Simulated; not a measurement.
# Tl4S4, a composed functional: a self-consistent calculation at fixed positions

Program: an electronic-structure code (development build), plane waves with its own PAW datasets. The cell is a known structure type with other elements put in, at an estimated volume, with no exact symmetry. It was generated, and needn't be a real material.

## Input

Lengths are in Å, energies in eV and positions fractional. Keys for the starting density, mixing and convergence are left out.

```yaml
crystal:
  lattice:
    - [-4.11025415, 4.0803374, 3.29577379]
    - [4.04892135, -4.04184517, 3.18147499]
    - [3.86461339, 3.79620441, -3.25170073]
  atoms:
    - { symbol: Tl, position: [0.761723, 0.257491, 0.496744] }
    - { symbol: Tl, position: [0.249008, 0.752782, 0.501047] }
    - { symbol: Tl, position: [0.259358, 0.242769, 0.031106] }
    - { symbol: Tl, position: [0.7648, 0.768148, 0.012525] }
    - { symbol: S, position: [0.671612, 0.167933, 0.872459] }
    - { symbol: S, position: [0.162309, 0.287805, 0.500802] }
    - { symbol: S, position: [0.30738, 0.791448, 0.137342] }
    - { symbol: S, position: [0.811814, 0.662635, 0.506947] }
kpoints:
  mp_grid: { grid: [4, 4, 4], shift: [0.0, 0.5, 0.0] }
magnetization:
  spin_polarized: false
scf:
  occupations: { method: fermi_dirac }
  lower_state_search: "off"
hamiltonian:
  pseudopotentials: { kind: paw }
  xc: { exchange: { rpw86: 0.69, b88: 0.31 }, correlation: lda }
basis:
  ecutwfc: 420
```

## Result

- Free energy: -50161.3479 eV per cell, -6270.1685 eV per atom (its zero depends on the PAW datasets)
- Energy extrapolated to zero smearing: -50161.3458 eV per cell
- Valence electrons: 76
- k-points at the start of the run: 32
- Spin: not polarised

Electrons near each atom are the smooth valence density's integral over a sphere (radii in Å: Tl 1.40, S 1.32). The spheres may overlap, only waves up to 11 Å⁻¹ are summed, and the values aren't ionic charges.

| Atom | Electrons |
|---|---|
| Tl 1 | 11.33 |
| Tl 2 | 11.34 |
| Tl 3 | 11.20 |
| Tl 4 | 11.21 |
| S 5 | 5.27 |
| S 6 | 5.26 |
| S 7 | 5.29 |
| S 8 | 5.29 |

Long-wave Fourier components of the smooth valence density, as its integral over the cell times exp(-iG·r), in electrons:

| h k l | d, Å | Re | Im |
|---|---|---|---|
| 1 -1 0 | 5.755 | -3.35 | -0.71 |
| 0 0 1 | 5.409 | -3.20 | -2.90 |
| 1 0 -1 | 5.053 | 0.08 | 0.09 |
| 1 0 0 | 5.026 | 1.49 | 0.04 |
| 0 1 -1 | 4.973 | 3.01 | 0.30 |
| 0 1 0 | 4.965 | 1.27 | -0.17 |
| 1 -1 -1 | 3.950 | 24.5 | 1.90 |
| 1 -1 1 | 3.932 | 24.8 | -2.09 |
| 1 1 -1 | 3.238 | -17.7 | 3.60 |
| 2 -1 -1 | 3.190 | -6.58 | -0.27 |
| 2 -1 0 | 3.178 | 6.83 | 0.15 |
| 1 -2 0 | 3.133 | -5.45 | 1.63 |
| 1 -2 1 | 3.130 | 10.8 | -2.39 |
| 1 0 -2 | 3.056 | 10.3 | 1.29 |

This state isn't known to be the ground state.
